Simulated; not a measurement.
# Cr2Pb4, PBE: a self-consistent calculation at fixed positions

Program: an electronic-structure code (development build), plane waves with its own PAW datasets. The cell is strained, with displaced atoms. It was generated, and needn't be a real material.

## Input

Lengths are in Å, energies in eV and positions fractional. Keys for the starting density, mixing and convergence are left out.

```yaml
crystal:
  lattice:
    - [0.115582, 5.629963, 0.009477]
    - [6.816565, -2.672437, 0.067873]
    - [2.909348, 0.050916, -6.220324]
  atoms:
    - { symbol: Cr, position: [0.846795, 0.627163, 0.647757] }
    - { symbol: Cr, position: [0.194339, 0.369271, 0.371546] }
    - { symbol: Pb, position: [0.103042, 0.24779, 0.922183] }
    - { symbol: Pb, position: [0.871742, 0.709877, 0.078784] }
    - { symbol: Pb, position: [0.515994, 0.024143, 0.786952] }
    - { symbol: Pb, position: [0.486222, 0.953216, 0.255887] }
kpoints:
  mp_grid: { grid: [4, 3, 3], shift: [0.0, 0.0, 0.0] }
magnetization:
  spin_polarized: false
scf:
  occupations: { method: fermi_dirac }
  lower_state_search: "off"
hamiltonian:
  pseudopotentials: { kind: paw }
  xc: pbe
basis:
  ecutwfc: 420
```

## Result

- Free energy: -54369.4412 eV per cell, -9061.5735 eV per atom (its zero depends on the PAW datasets)
- Energy extrapolated to zero smearing: -54369.0134 eV per cell
- Valence electrons: 84
- k-points at the start of the run: 19
- Spin: not polarised

Electrons near each atom are the smooth valence density's integral over a sphere (radii in Å: Cr 1.40, Pb 1.40). The spheres may overlap, only waves up to 11 Å⁻¹ are summed, and the values aren't ionic charges.

| Atom | Electrons |
|---|---|
| Cr 1 | 12.56 |
| Cr 2 | 12.54 |
| Pb 3 | 11.88 |
| Pb 4 | 11.88 |
| Pb 5 | 11.89 |
| Pb 6 | 11.88 |

Long-wave Fourier components of the smooth valence density, as its integral over the cell times exp(-iG·r), in electrons:

| h k l | d, Å | Re | Im |
|---|---|---|---|
| 0 1 0 | 6.254 | 2.91 | 1.08 |
| 0 0 1 | 6.251 | 6.96 | 0.62 |
| 0 1 1 | 5.775 | 12.9 | 0.76 |
| 1 0 0 | 5.207 | 5.43 | 0.04 |
| 1 -1 0 | 5.058 | -1.51 | -0.06 |
| 1 0 1 | 4.383 | -5.76 | 6.20 |
| 1 -1 -1 | 4.306 | -7.44 | 0.51 |
| 0 1 -1 | 3.718 | 8.39 | -0.36 |
| 1 0 -1 | 3.704 | 14.0 | -0.04 |
| 1 -1 1 | 3.641 | 13.0 | -2.39 |
| 1 1 1 | 3.540 | 3.89 | -3.82 |
| 0 2 1 | 3.420 | 8.79 | -4.80 |
| 0 1 2 | 3.418 | 14.0 | 2.76 |
| 1 1 0 | 3.414 | -47.4 | -1.40 |

This state isn't known to be the ground state.
